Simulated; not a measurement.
# TeOs2Be2, r2SCAN: a self-consistent calculation at fixed positions

Program: an electronic-structure code (development build), plane waves with its own PAW datasets. The cell is a known structure type with other elements put in, at an estimated volume. It was generated, and needn't be a real material.

## Input

Lengths are in Å, energies in eV and positions fractional. Keys for the starting density, mixing and convergence are left out.

```yaml
crystal:
  lattice:
    - [1.719448, 2.978166, 0.0]
    - [-1.719448, 2.978166, 0.0]
    - [0.0, 0.0, 5.920585]
  atoms:
    - { symbol: Te, position: [0.0, 0.0, 0.0] }
    - { symbol: Os, position: [0.33333, 0.33334, 0.2759] }
    - { symbol: Os, position: [0.66667, 0.66666, 0.7241] }
    - { symbol: Be, position: [0.33333, 0.33334, 0.622] }
    - { symbol: Be, position: [0.66667, 0.66666, 0.378] }
kpoints:
  mp_grid: { grid: [6, 6, 3], shift: [0.0, 0.0, 0.0] }
magnetization:
  spin_polarized: false
scf:
  occupations: { method: fermi_dirac }
  lower_state_search: "off"
hamiltonian:
  pseudopotentials: { kind: paw }
  xc: r2scan
basis:
  ecutwfc: 500
```

## Result

- Free energy: -29970.1088 eV per cell, -5994.0218 eV per atom (its zero depends on the PAW datasets)
- Energy extrapolated to zero smearing: -29970.0632 eV per cell
- Valence electrons: 52
- k-points at the start of the run: 17
- Spin: not polarised

Electrons near each atom are the smooth valence density's integral over a sphere (radii in Å: Te 1.40, Os 1.40, Be 1.31). The spheres may overlap, only waves up to 11 Å⁻¹ are summed, and the values aren't ionic charges.

| Atom | Electrons |
|---|---|
| Te 1 | 14.66 |
| Os 2 | 15.63 |
| Os 3 | 15.63 |
| Be 4 | 3.75 |
| Be 5 | 3.75 |

Long-wave Fourier components of the smooth valence density, as its integral over the cell times exp(-iG·r), in electrons:

| h k l | d, Å | Re | Im |
|---|---|---|---|
| 0 0 1 | 5.921 | 6.89 | 0.00 |
| 0 1 0 | 2.978 | -0.53 | 0.00 |
| 1 0 0 | 2.978 | -0.53 | 0.00 |
| 1 1 0 | 2.978 | -0.53 | 0.00 |
| 0 0 2 | 2.960 | -7.91 | 0.00 |
| 0 1 1 | 2.660 | -3.19 | 0.00 |
| 0 1 -1 | 2.660 | 23.1 | 0.00 |
| 1 0 1 | 2.660 | -3.19 | 0.00 |
| 1 0 -1 | 2.660 | 23.1 | 0.00 |
| 1 1 1 | 2.660 | 23.1 | 0.00 |
| 1 1 -1 | 2.660 | -3.19 | 0.00 |
| 0 1 2 | 2.099 | 14.6 | 0.00 |
| 0 1 -2 | 2.099 | 8.93 | 0.00 |
| 1 0 2 | 2.099 | 14.6 | 0.00 |

This state isn't known to be the ground state.
